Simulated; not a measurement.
# Cl8Zr2, PBE: a self-consistent calculation at fixed positions

Program: an electronic-structure code (development build), plane waves with its own PAW datasets. The cell is strained, with displaced atoms. It was generated, and needn't be a real material.

## Input

Lengths are in Å, energies in eV and positions fractional. Keys for the starting density, mixing and convergence are left out.

```yaml
crystal:
  lattice:
    - [6.330078, -0.001819, -0.027832]
    - [-0.002118, 7.411537, -0.054439]
    - [-2.083483, -0.042804, 5.815387]
  atoms:
    - { symbol: Cl, position: [0.22458, 0.113818, 0.00203] }
    - { symbol: Cl, position: [0.791986, 0.118566, 0.501109] }
    - { symbol: Cl, position: [0.785003, 0.896504, 0.990623] }
    - { symbol: Cl, position: [0.219843, 0.901733, 0.495039] }
    - { symbol: Zr, position: [0.00579, 0.161933, 0.234005] }
    - { symbol: Zr, position: [0.99024, 0.848667, 0.734337] }
    - { symbol: Cl, position: [0.744301, 0.357792, 0.008125] }
    - { symbol: Cl, position: [0.263041, 0.363332, 0.500246] }
    - { symbol: Cl, position: [0.249805, 0.63568, 0.988] }
    - { symbol: Cl, position: [0.76452, 0.620205, 0.529047] }
kpoints:
  mp_grid: { grid: [3, 3, 3], shift: [0.0, 0.5, 0.5] }
magnetization:
  spin_polarized: false
scf:
  occupations: { method: fermi_dirac }
  lower_state_search: "off"
hamiltonian:
  pseudopotentials: { kind: paw }
  xc: pbe
basis:
  ecutwfc: 420
```

## Result

- Free energy: -17021.1308 eV per cell, -1702.1131 eV per atom (its zero depends on the PAW datasets)
- Energy extrapolated to zero smearing: -17021.1308 eV per cell
- Valence electrons: 80
- k-points at the start of the run: 14
- Spin: not polarised

Electrons near each atom are the smooth valence density's integral over a sphere (radii in Å: Cl 1.28, Zr 1.40). The spheres may overlap, only waves up to 11 Å⁻¹ are summed, and the values aren't ionic charges.

| Atom | Electrons |
|---|---|
| Cl 1 | 6.32 |
| Cl 2 | 6.29 |
| Cl 3 | 6.32 |
| Cl 4 | 6.29 |
| Zr 5 | 10.18 |
| Zr 6 | 10.13 |
| Cl 7 | 6.25 |
| Cl 8 | 6.22 |
| Cl 9 | 6.20 |
| Cl 10 | 6.25 |

Long-wave Fourier components of the smooth valence density, as the integral over the cell of the density times exp(-iG·r), in electrons:

| h k l | d, Å | Re | Im |
|---|---|---|---|
| 0 1 0 | 7.411 | 13.9 | -1.91 |
| 1 0 0 | 5.950 | 23.7 | -0.03 |
| 0 0 1 | 5.806 | 0.08 | 1.33 |
| 1 0 -1 | 5.120 | 1.15 | -0.09 |
| 1 -1 0 | 4.652 | 12.9 | -0.61 |
| 1 1 0 | 4.627 | 12.3 | -0.08 |
| 0 1 -1 | 4.604 | 15.4 | -0.54 |
| 0 1 1 | 4.538 | -14.5 | -1.02 |
| 1 1 -1 | 4.229 | 16.3 | 0.21 |
| 1 -1 -1 | 4.196 | -15.2 | 1.05 |
| 0 2 0 | 3.705 | -3.98 | -0.18 |
| 1 0 1 | 3.588 | -1.84 | 0.19 |
| 1 -1 1 | 3.245 | 7.80 | 2.86 |
| 1 1 1 | 3.213 | -8.92 | -0.69 |

This state isn't known to be the ground state.
